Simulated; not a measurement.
# F2Er2Se, r2SCAN: a self-consistent calculation at fixed positions

Program: an electronic-structure code (development build), plane waves with its own PAW datasets. The cell is disordered. It was generated, and needn't be a real material.

## Input

Lengths are in Å, energies in eV and positions fractional. Keys for the starting density, mixing and convergence are left out.

```yaml
crystal:
  lattice:
    - [4.812131, 1.00545, 1.027311]
    - [-0.213483, 4.360497, -1.103091]
    - [0.308675, -0.348605, 4.731397]
  atoms:
    - { symbol: F, position: [0.193382, 0.277591, 0.841615] }
    - { symbol: F, position: [0.338344, 0.382268, 0.139409] }
    - { symbol: Er, position: [0.873732, 0.172941, 0.289304] }
    - { symbol: Er, position: [0.502187, 0.776363, 0.888345] }
    - { symbol: Se, position: [0.087825, 0.738847, 0.556816] }
kpoints:
  mp_grid: { grid: [4, 4, 4], shift: [0.0, 0.0, 0.5] }
magnetization:
  spin_polarized: false
scf:
  occupations: { method: fermi_dirac }
  lower_state_search: standard
hamiltonian:
  pseudopotentials: { kind: paw }
  xc: r2scan
basis:
  ecutwfc: 500
```

## Result

- Free energy: -31292.1716 eV per cell, -6258.4343 eV per atom (its zero depends on the PAW datasets)
- Energy extrapolated to zero smearing: -31291.8116 eV per cell
- Valence electrons: 74
- k-points at the start of the run: 32
- Spin: not polarised

Electrons near each atom are the smooth valence density's integral over a sphere (radii in Å: F 0.96, Er 1.40, Se 1.40). The spheres may overlap, only waves up to 11 Å⁻¹ are summed, and the values aren't ionic charges.

| Atom | Electrons |
|---|---|
| F 1 | 6.76 |
| F 2 | 6.80 |
| Er 3 | 19.99 |
| Er 4 | 19.99 |
| Se 5 | 15.19 |

Long-wave Fourier components of the smooth valence density, as its integral over the cell times exp(-iG·r), in electrons:

| h k l | d, Å | Re | Im |
|---|---|---|---|
| 1 0 0 | 4.769 | 5.24 | -5.43 |
| 0 0 1 | 4.301 | 4.15 | -0.43 |
| 0 1 0 | 4.188 | 4.36 | 4.41 |
| 1 0 1 | 3.811 | -11.9 | -16.9 |
| 0 1 -1 | 3.738 | 24.6 | 1.95 |
| 1 1 0 | 3.502 | 11.0 | -4.93 |
| 1 -1 1 | 3.074 | 17.5 | 19.4 |
| 1 -1 0 | 2.882 | -2.72 | 23.2 |
| 1 1 -1 | 2.825 | -19.7 | 1.37 |
| 1 0 -1 | 2.804 | -34.5 | 8.89 |
| 1 1 1 | 2.618 | -6.25 | -30.3 |
| 0 1 1 | 2.577 | -23.5 | -3.92 |
| 2 0 1 | 2.414 | 23.5 | 13.6 |
| 2 0 0 | 2.384 | 10.6 | 5.21 |

This state isn't known to be the ground state.
